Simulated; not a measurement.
# Se4MnCr2, r2SCAN: a self-consistent calculation at fixed positions

Program: an electronic-structure code (development build), plane waves with its own PAW datasets. The cell is a known structure type with other elements put in, at an estimated volume. It was generated, and needn't be a real material.

## Input

Lengths are in Å, energies in eV and positions fractional. Keys for the starting density, mixing and convergence are left out.

```yaml
crystal:
  lattice:
    - [0.0, 5.52705556, 0.0]
    - [5.52705556, 0.0, 0.0]
    - [2.76352828, 2.76352828, -5.23882347]
  atoms:
    - { symbol: Se, position: [0.382, 0.361, 0.766] }
    - { symbol: Se, position: [0.639, 0.148, 0.234] }
    - { symbol: Se, position: [0.852, 0.873, 0.766] }
    - { symbol: Se, position: [0.127, 0.618, 0.234] }
    - { symbol: Mn, position: [0.25, 0.75, 0.5] }
    - { symbol: Cr, position: [0.75, 0.25, 0.5] }
    - { symbol: Cr, position: [0.0, 0.0, 0.0] }
kpoints:
  mp_grid: { grid: [4, 4, 4], shift: [0.0, 0.0, 0.5] }
magnetization:
  spin_polarized: false
scf:
  occupations: { method: fermi_dirac, width: 0.0398 }
  lower_state_search: "off"
hamiltonian:
  pseudopotentials: { kind: paw }
  xc: r2scan
basis:
  ecutwfc: 500
```

## Result

- Free energy: -32580.2925 eV per cell, -4654.3275 eV per atom (its zero depends on the PAW datasets)
- Energy extrapolated to zero smearing: -32580.2656 eV per cell
- Valence electrons: 107
- k-points at the start of the run: 12
- Spin: not polarised

Electrons near each atom are the smooth valence density's integral over a sphere (radii in Å: Se 1.40, Mn 1.40, Cr 1.40). The spheres may overlap, only waves up to 11 Å⁻¹ are summed, and the values aren't ionic charges.

| Atom | Electrons |
|---|---|
| Se 1 | 15.21 |
| Se 2 | 15.21 |
| Se 3 | 15.21 |
| Se 4 | 15.21 |
| Mn 5 | 14.30 |
| Cr 6 | 13.51 |
| Cr 7 | 13.54 |

Long-wave Fourier components of the smooth valence density, as its integral over the cell times exp(-iG·r), in electrons:

| h k l | d, Å | Re | Im |
|---|---|---|---|
| 0 0 1 | 5.239 | -7.48 | 0.00 |
| 0 1 0 | 4.889 | 10.6 | -1.36 |
| 1 0 0 | 4.889 | 10.6 | 1.36 |
| 0 1 1 | 4.889 | 10.6 | 1.36 |
| 1 0 1 | 4.889 | 10.6 | -1.36 |
| 1 1 1 | 3.908 | -12.0 | 0.00 |
| 1 -1 0 | 3.908 | -12.0 | 0.00 |
| 1 1 0 | 3.133 | 29.8 | 44.3 |
| 1 1 2 | 3.133 | 29.8 | -44.3 |
| 1 -1 1 | 3.133 | 29.8 | 44.3 |
| 1 -1 -1 | 3.133 | 29.8 | -44.3 |
| 0 1 -1 | 2.953 | 9.95 | -3.32 |
| 1 0 -1 | 2.953 | 9.95 | 3.32 |
| 0 1 2 | 2.953 | 9.95 | 3.32 |

This state isn't known to be the ground state.
